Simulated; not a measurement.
# O6Ge2Cu2, revPBE: a self-consistent calculation at fixed positions

Program: an electronic-structure code (development build), plane waves with its own PAW datasets. The cell is strained, with displaced atoms. It was generated, and needn't be a real material.

## Input

Lengths are in Å, energies in eV and positions fractional. Keys for the starting density, mixing and convergence are left out.

```yaml
crystal:
  lattice:
    - [4.719582, -0.019764, 0.020317]
    - [-0.034819, 8.268899, 0.034382]
    - [0.012458, 0.011967, 2.906229]
  atoms:
    - { symbol: O, position: [0.308845, 0.074284, 0.507333] }
    - { symbol: O, position: [0.732609, 0.913052, 0.560535] }
    - { symbol: O, position: [0.316368, 0.423211, 0.452911] }
    - { symbol: O, position: [0.732744, 0.570841, 0.500836] }
    - { symbol: Ge, position: [0.068679, 0.230737, 0.491899] }
    - { symbol: Ge, position: [0.922736, 0.769593, 0.472663] }
    - { symbol: O, position: [0.855525, 0.257527, 0.008779] }
    - { symbol: O, position: [0.130274, 0.757243, 0.970307] }
    - { symbol: Cu, position: [0.544208, 0.999239, 0.028586] }
    - { symbol: Cu, position: [0.457739, 0.508283, 0.039519] }
kpoints:
  mp_grid: { grid: [4, 2, 6], shift: [0.0, 0.0, 0.5] }
magnetization:
  spin_polarized: false
scf:
  occupations: { method: fermi_dirac }
  lower_state_search: "off"
hamiltonian:
  pseudopotentials: { kind: paw }
  xc: revpbe
basis:
  ecutwfc: 420
```

## Result

- Free energy: -25260.3008 eV per cell, -2526.0301 eV per atom (its zero depends on the PAW datasets)
- Energy extrapolated to zero smearing: -25260.2402 eV per cell
- Valence electrons: 102
- k-points at the start of the run: 24
- Spin: not polarised

Electrons near each atom are the smooth valence density's integral over a sphere (radii in Å: O 0.95, Ge 1.40, Cu 1.40). The spheres may overlap, only waves up to 11 Å⁻¹ are summed, and the values aren't ionic charges.

| Atom | Electrons |
|---|---|
| O 1 | 5.80 |
| O 2 | 6.10 |
| O 3 | 5.96 |
| O 4 | 5.66 |
| Ge 5 | 14.50 |
| Ge 6 | 15.79 |
| O 7 | 5.77 |
| O 8 | 5.84 |
| Cu 9 | 19.52 |
| Cu 10 | 20.14 |

Long-wave Fourier components of the smooth valence density, as the integral over the cell of the density times exp(-iG·r), in electrons:

| h k l | d, Å | Re | Im |
|---|---|---|---|
| 0 1 0 | 8.268 | 2.90 | 1.26 |
| 1 0 0 | 4.719 | -9.92 | 1.84 |
| 0 2 0 | 4.134 | 12.4 | 0.16 |
| 1 -1 0 | 4.114 | 13.4 | 7.42 |
| 1 1 0 | 4.084 | -8.27 | 8.48 |
| 1 -2 0 | 3.123 | -50.4 | -2.04 |
| 1 2 0 | 3.097 | -56.4 | 1.15 |
| 0 0 1 | 2.906 | 1.03 | -6.96 |
| 0 3 0 | 2.756 | -7.35 | 2.35 |
| 0 1 1 | 2.749 | -2.76 | 4.09 |
| 0 1 -1 | 2.735 | -0.56 | -2.57 |
| 1 0 1 | 2.484 | -32.5 | 3.98 |
| 1 0 -1 | 2.465 | -29.7 | -4.63 |
| 1 -3 0 | 2.389 | 6.86 | 6.31 |

This state isn't known to be the ground state.
